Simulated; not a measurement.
# Ge2Zn2P4, HSE06: a self-consistent calculation at fixed positions

Program: an electronic-structure code (development build), plane waves with its own PAW datasets. The cell is strained, with displaced atoms. It was generated, and needn't be a real material.

## Input

Lengths are in Å, energies in eV and positions fractional. Keys for the starting density, mixing and convergence are left out.

```yaml
crystal:
  lattice:
    - [0.00263, 5.347361, 0.010855]
    - [5.59128, 0.00263, 0.046089]
    - [2.751541, 2.6643, -5.285051]
  atoms:
    - { symbol: Ge, position: [0.503492, 0.51851, 0.995648] }
    - { symbol: Ge, position: [0.256691, 0.770411, 0.489891] }
    - { symbol: Zn, position: [0.003215, 0.996682, 0.99987] }
    - { symbol: Zn, position: [0.765712, 0.249379, 0.491046] }
    - { symbol: P, position: [0.381481, 0.379742, 0.749061] }
    - { symbol: P, position: [0.600757, 0.115994, 0.260353] }
    - { symbol: P, position: [0.885738, 0.868147, 0.749212] }
    - { symbol: P, position: [0.121202, 0.623927, 0.266418] }
kpoints:
  mp_grid: { grid: [3, 2, 2], shift: [0, 0, 0] }
magnetization:
  spin_polarized: false
scf:
  occupations: { method: fermi_dirac }
hamiltonian:
  pseudopotentials: { kind: paw }
  xc: hse06
basis:
  ecutwfc: 420
```

## Result

The hybrid ran on the mesh above. Its free energy and density were then corrected to a 4×4×4 mesh, by adding the change that a PBE run showed between the two meshes.

- Free energy: -18255.9523 eV per cell, -2281.9940 eV per atom (its zero depends on the PAW datasets)
- Valence electrons: 72
- k-points at the start of the run: 8
- Spin: not polarised

Electrons near each atom are the smooth valence density's integral over a sphere (radii in Å: Ge 1.40, Zn 1.40, P 1.39). The spheres may overlap, only waves up to 11 Å⁻¹ are summed, and the values aren't ionic charges.

| Atom | Electrons |
|---|---|
| Ge 1 | 13.16 |
| Ge 2 | 13.40 |
| Zn 3 | 11.52 |
| Zn 4 | 11.55 |
| P 5 | 4.59 |
| P 6 | 4.77 |
| P 7 | 4.76 |
| P 8 | 4.72 |

Long-wave Fourier components of the smooth valence density, as its integral over the cell times exp(-iG·r), in electrons:

| h k l | d, Å | Re | Im |
|---|---|---|---|
| 0 0 1 | 5.313 | -0.61 | -0.98 |
| 0 1 0 | 4.982 | 0.05 | 3.31 |
| 0 1 1 | 4.914 | -2.81 | -0.66 |
| 1 0 0 | 4.784 | -1.20 | -1.88 |
| 1 0 1 | 4.769 | -2.49 | 1.69 |
| 1 1 1 | 3.866 | -0.01 | 0.78 |
| 1 -1 0 | 3.862 | 0.01 | 0.05 |
| 1 1 0 | 3.148 | 36.6 | 4.18 |
| 1 -1 1 | 3.137 | 37.2 | 9.82 |
| 1 -1 -1 | 3.111 | 37.0 | -8.61 |
| 1 1 2 | 3.105 | 36.5 | -8.84 |
| 0 1 -1 | 3.015 | -2.34 | 0.71 |
| 0 1 2 | 2.970 | -0.18 | 1.70 |
| 1 0 -1 | 2.958 | -1.24 | 1.28 |

This state isn't known to be the ground state.
